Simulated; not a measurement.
# COF, PBE: a self-consistent calculation at fixed positions

Program: an electronic-structure code (development build), plane waves with its own PAW datasets. The system is an isolated atom, molecule or cluster in a periodic box.

## Input

Lengths are in Å, energies in eV and positions fractional. Keys for the starting density, mixing and convergence are left out.

```yaml
crystal:
  lattice:
    - [10.473403, 0.0, 0.0]
    - [0.0, 9.876024, 0.0]
    - [0.0, 0.0, 9.366219]
  atoms:
    - { symbol: C, position: [0.506824037, 0.468033388, 0.545075513], spin: 1.0 }
    - { symbol: O, position: [0.591731883, 0.455154194, 0.454924487] }
    - { symbol: F, position: [0.408268117, 0.544845806, 0.514374559] }
kpoints:
  mp_grid: { grid: [1, 1, 1], shift: [0.0, 0.0, 0.0] }
magnetization:
  spin_polarized: true
scf:
  occupations: { method: gaussian, width: 0.0812 }
hamiltonian:
  pseudopotentials: { kind: paw }
  xc: pbe
basis:
  ecutwfc: 420
```

## Result

- Free energy: -1623.0974 eV per cell, -541.0325 eV per atom (its zero depends on the PAW datasets)
- Energy extrapolated to zero smearing: -1623.0974 eV per cell
- Valence electrons: 17
- k-points at the start of the run: 1
- Spin: collinear
- Total spin moment of the cell: about 1.0 μB

Electrons near each atom are the smooth valence density's integral over a sphere (radii in Å: C 1.06, O 0.95, F 0.96). The spheres may overlap, only waves up to 11 Å⁻¹ are summed, and the values aren't ionic charges. The spin moments are the program's own, from other spheres that don't overlap.

| Atom | Electrons | Spin moment, μB |
|---|---|---|
| C 1 | 5.08 | 0.17 |
| O 2 | 5.83 | 0.14 |
| F 3 | 6.83 | 0.10 |

Long-wave Fourier components of the smooth valence density, as its integral over the cell times exp(-iG·r), in electrons:

| h k l | d, Å | Re | Im |
|---|---|---|---|
| 1 0 0 | 10.473 | -14.3 | -0.30 |
| 0 1 0 | 9.876 | -15.8 | -0.49 |
| 0 0 1 | 9.366 | -15.9 | -0.04 |
| 1 1 0 | 7.185 | 15.3 | 0.80 |
| 1 -1 0 | 7.185 | 11.4 | -0.17 |
| 1 0 1 | 6.982 | 14.6 | 0.33 |
| 1 0 -1 | 6.982 | 12.2 | 0.55 |
| 0 1 1 | 6.796 | 14.4 | 0.39 |
| 0 1 -1 | 6.796 | 15.2 | 0.31 |
| 1 1 1 | 5.701 | -15.1 | -0.84 |
| 1 1 -1 | 5.701 | -13.5 | -0.76 |
| 1 -1 1 | 5.701 | -12.0 | 0.15 |
| 1 -1 -1 | 5.701 | -9.22 | -0.32 |
| 2 0 0 | 5.237 | 7.82 | 0.55 |

This state isn't known to be the ground state.
